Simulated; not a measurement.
# Al2H6, PBE: a self-consistent calculation at fixed positions

Program: an electronic-structure code (development build), plane waves with its own PAW datasets. The cell is a known structure type with other elements put in, then strained and with its atoms displaced. It was generated, and needn't be a real material.

## Input

Lengths are in Å, energies in eV and positions fractional. Keys for the starting density, mixing and convergence are left out.

```yaml
crystal:
  lattice:
    - [4.312549, -0.002109, -0.001424]
    - [-2.158101, 3.749882, -0.000455]
    - [-2.158082, 1.249527, 3.642573]
  atoms:
    - { symbol: Al, position: [0.04651, 0.043229, 0.005535] }
    - { symbol: Al, position: [0.524999, 0.457223, 0.501829] }
    - { symbol: H, position: [0.664215, 0.772041, 0.716861] }
    - { symbol: H, position: [0.210014, 0.144265, 0.746991] }
    - { symbol: H, position: [0.824556, 0.308372, 0.775572] }
    - { symbol: H, position: [0.294889, 0.231911, 0.287082] }
    - { symbol: H, position: [0.745665, 0.809371, 0.245897] }
    - { symbol: H, position: [0.178474, 0.650129, 0.270012] }
kpoints:
  mp_grid: { grid: [5, 5, 5], shift: [0.5, 0.5, 0.5] }
magnetization:
  spin_polarized: false
scf:
  occupations: { method: fermi_dirac }
  lower_state_search: "off"
hamiltonian:
  pseudopotentials: { kind: paw }
  xc: pbe
basis:
  ecutwfc: 420
```

## Result

- Free energy: -1167.5889 eV per cell, -145.9486 eV per atom (its zero depends on the PAW datasets)
- Energy extrapolated to zero smearing: -1167.5889 eV per cell
- Valence electrons: 12
- k-points at the start of the run: 63
- Spin: not polarised

Electrons near each atom are the smooth valence density's integral over a sphere (radii in Å: Al 1.40, H 0.66). The spheres may overlap, only waves up to 11 Å⁻¹ are summed, and the values aren't ionic charges.

| Atom | Electrons |
|---|---|
| Al 1 | 3.17 |
| Al 2 | 3.21 |
| H 3 | 0.74 |
| H 4 | 0.84 |
| H 5 | 0.89 |
| H 6 | 0.93 |
| H 7 | 0.81 |
| H 8 | 0.76 |

Long-wave Fourier components of the smooth valence density, as its integral over the cell times exp(-iG·r), in electrons:

| h k l | d, Å | Re | Im |
|---|---|---|---|
| 0 0 1 | 3.642 | -0.33 | -0.01 |
| 0 1 0 | 3.547 | 0.23 | -0.32 |
| 1 -1 -1 | 3.539 | -0.18 | 0.36 |
| 1 0 0 | 3.535 | 0.25 | -0.16 |
| 0 1 1 | 3.090 | 2.24 | 0.24 |
| 1 -1 0 | 3.086 | 2.30 | 0.18 |
| 1 0 -1 | 3.086 | 2.47 | 0.00 |
| 0 1 -1 | 2.208 | -1.00 | -0.42 |
| 1 -1 -2 | 2.206 | -1.21 | -0.01 |
| 1 0 1 | 2.204 | -0.92 | 0.30 |
| 1 -2 -1 | 2.163 | -1.41 | -0.16 |
| 1 1 0 | 2.161 | -1.44 | -0.35 |
| 2 -1 -1 | 2.156 | -1.44 | 0.10 |
| 0 1 2 | 1.887 | 0.36 | 0.09 |

This state isn't known to be the ground state.
